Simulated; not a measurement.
# Rh2Pb4Ga4Sr, a composed functional: a self-consistent calculation at fixed positions

Program: an electronic-structure code (development build), plane waves with its own PAW datasets. The cell is a stack of two films. It was generated, and needn't be a real material.

## Input

Lengths are in Å, energies in eV and positions fractional. Keys for the starting density, mixing and convergence are left out.

```yaml
crystal:
  lattice:
    - [5.109173, 0.169652, 0.161264]
    - [2.118498, 5.684981, 0.277973]
    - [0.300248, 0.365301, 9.371378]
  atoms:
    - { symbol: Rh, position: [0.550227, 0.405027, 0.473455] }
    - { symbol: Rh, position: [0.77044, 0.61361, 0.232647] }
    - { symbol: Pb, position: [0.099311, 0.265053, 0.434611] }
    - { symbol: Pb, position: [0.614065, 0.168595, 0.186615] }
    - { symbol: Pb, position: [0.216973, 0.760185, 0.277406] }
    - { symbol: Pb, position: [0.13201, 0.288275, 0.024286] }
    - { symbol: Ga, position: [0.150831, 0.648308, 0.867885] }
    - { symbol: Ga, position: [0.728277, 0.508913, 0.649497] }
    - { symbol: Ga, position: [0.762395, 0.441372, 0.914839] }
    - { symbol: Ga, position: [0.126241, 0.704703, 0.602893] }
    - { symbol: Sr, position: [0.455105, 0.080332, 0.762837] }
kpoints:
  mp_grid: { grid: [4, 3, 2], shift: [0.5, 0.5, 0.0] }
magnetization:
  spin_polarized: false
scf:
  occupations: { method: fermi_dirac }
  lower_state_search: "off"
hamiltonian:
  pseudopotentials: { kind: paw }
  xc: { exchange: slater, correlation: lda }
basis:
  ecutwfc: 420
```

## Result

- Free energy: -77234.7908 eV per cell, -7021.3446 eV per atom (its zero depends on the PAW datasets)
- Energy extrapolated to zero smearing: -77234.6815 eV per cell
- Valence electrons: 152
- k-points at the start of the run: 12
- Spin: not polarised

Electrons near each atom are the smooth valence density's integral over a sphere (radii in Å: Rh 1.40, Pb 1.40, Ga 1.40, Sr 1.40). The spheres may overlap, only waves up to 11 Å⁻¹ are summed, and the values aren't ionic charges.

| Atom | Electrons |
|---|---|
| Rh 1 | 16.50 |
| Rh 2 | 16.14 |
| Pb 3 | 12.17 |
| Pb 4 | 12.06 |
| Pb 5 | 12.11 |
| Pb 6 | 12.66 |
| Ga 7 | 12.01 |
| Ga 8 | 12.37 |
| Ga 9 | 12.65 |
| Ga 10 | 11.98 |
| Sr 11 | 8.05 |

Long-wave Fourier components of the smooth valence density, as its integral over the cell times exp(-iG·r), in electrons:

| h k l | d, Å | Re | Im |
|---|---|---|---|
| 0 0 1 | 9.338 | -7.95 | -8.72 |
| 0 1 0 | 5.600 | -46.6 | -6.48 |
| 0 1 1 | 4.968 | 2.86 | -10.7 |
| 1 0 0 | 4.726 | 5.27 | 4.11 |
| 0 0 2 | 4.669 | -3.18 | 2.75 |
| 0 1 -1 | 4.652 | 10.7 | 3.45 |
| 1 1 0 | 4.558 | 5.43 | -6.49 |
| 1 0 1 | 4.272 | 13.9 | 5.77 |
| 1 1 1 | 4.251 | -20.0 | -0.20 |
| 1 0 -1 | 4.164 | 2.38 | -0.80 |
| 1 1 -1 | 3.956 | -14.6 | -4.02 |
| 0 1 2 | 3.725 | -8.71 | -34.9 |
| 0 1 -2 | 3.462 | -17.3 | -22.9 |
| 1 1 2 | 3.421 | 10.6 | -0.99 |

This state isn't known to be the ground state.
